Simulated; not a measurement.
# SiF6N2, PBE: a self-consistent calculation at fixed positions

Program: an electronic-structure code (development build), plane waves with its own PAW datasets. The cell is strained, with displaced atoms. It was generated, and needn't be a real material.

## Input

Lengths are in Å, energies in eV and positions fractional. Keys for the starting density, mixing and convergence are left out.

```yaml
crystal:
  lattice:
    - [5.799186, 0.012892, -0.047695]
    - [-2.888428, 4.954338, 0.068793]
    - [-0.039498, 0.042978, 4.84991]
  atoms:
    - { symbol: Si, position: [0.990988, 0.990945, 0.002466] }
    - { symbol: F, position: [0.142661, 0.871816, 0.204008] }
    - { symbol: F, position: [0.12933, 0.269316, 0.21051] }
    - { symbol: F, position: [0.742959, 0.865967, 0.198942] }
    - { symbol: F, position: [0.853796, 0.135354, 0.797286] }
    - { symbol: F, position: [0.283566, 0.138261, 0.794686] }
    - { symbol: F, position: [0.864194, 0.730847, 0.817409] }
    - { symbol: "N", position: [0.332423, 0.674696, 0.244642] }
    - { symbol: "N", position: [0.664974, 0.331031, 0.759152] }
kpoints:
  mp_grid: { grid: [4, 4, 4], shift: [0.0, 0.5, 0.0] }
magnetization:
  spin_polarized: false
scf:
  occupations: { method: fermi_dirac, width: 0.0147 }
  lower_state_search: "off"
hamiltonian:
  pseudopotentials: { kind: paw }
  xc: pbe
basis:
  ecutwfc: 420
```

## Result

- Free energy: -6240.6551 eV per cell, -693.4061 eV per atom (its zero depends on the PAW datasets)
- Energy extrapolated to zero smearing: -6240.6512 eV per cell
- Valence electrons: 56
- k-points at the start of the run: 32
- Spin: not polarised

Electrons near each atom are the smooth valence density's integral over a sphere (radii in Å: Si 1.40, F 0.96, N 1.02). The spheres may overlap, only waves up to 11 Å⁻¹ are summed, and the values aren't ionic charges.

| Atom | Electrons |
|---|---|
| Si 1 | 8.70 |
| F 2 | 6.74 |
| F 3 | 6.70 |
| F 4 | 6.81 |
| F 5 | 6.71 |
| F 6 | 6.67 |
| F 7 | 6.80 |
| N 8 | 3.95 |
| N 9 | 3.96 |

Long-wave Fourier components of the smooth valence density, as its integral over the cell times exp(-iG·r), in electrons:

| h k l | d, Å | Re | Im |
|---|---|---|---|
| 1 0 0 | 5.016 | 12.9 | 0.51 |
| 1 -1 0 | 4.996 | 12.6 | -0.58 |
| 0 1 0 | 4.960 | 13.8 | -0.09 |
| 0 0 1 | 4.849 | 14.0 | -0.39 |
| 1 -1 -1 | 3.521 | -5.95 | 0.13 |
| 0 1 1 | 3.499 | 16.7 | 0.68 |
| 1 0 -1 | 3.495 | 16.8 | 2.73 |
| 1 0 1 | 3.478 | -6.34 | -0.23 |
| 1 -1 1 | 3.440 | 16.4 | -1.54 |
| 0 1 -1 | 3.437 | -6.37 | 1.40 |
| 2 -1 0 | 2.899 | -0.51 | 1.65 |
| 1 1 0 | 2.878 | -0.09 | 0.64 |
| 1 -2 0 | 2.867 | -0.28 | -1.09 |
| 2 0 0 | 2.508 | -14.8 | 1.57 |

This state isn't known to be the ground state.
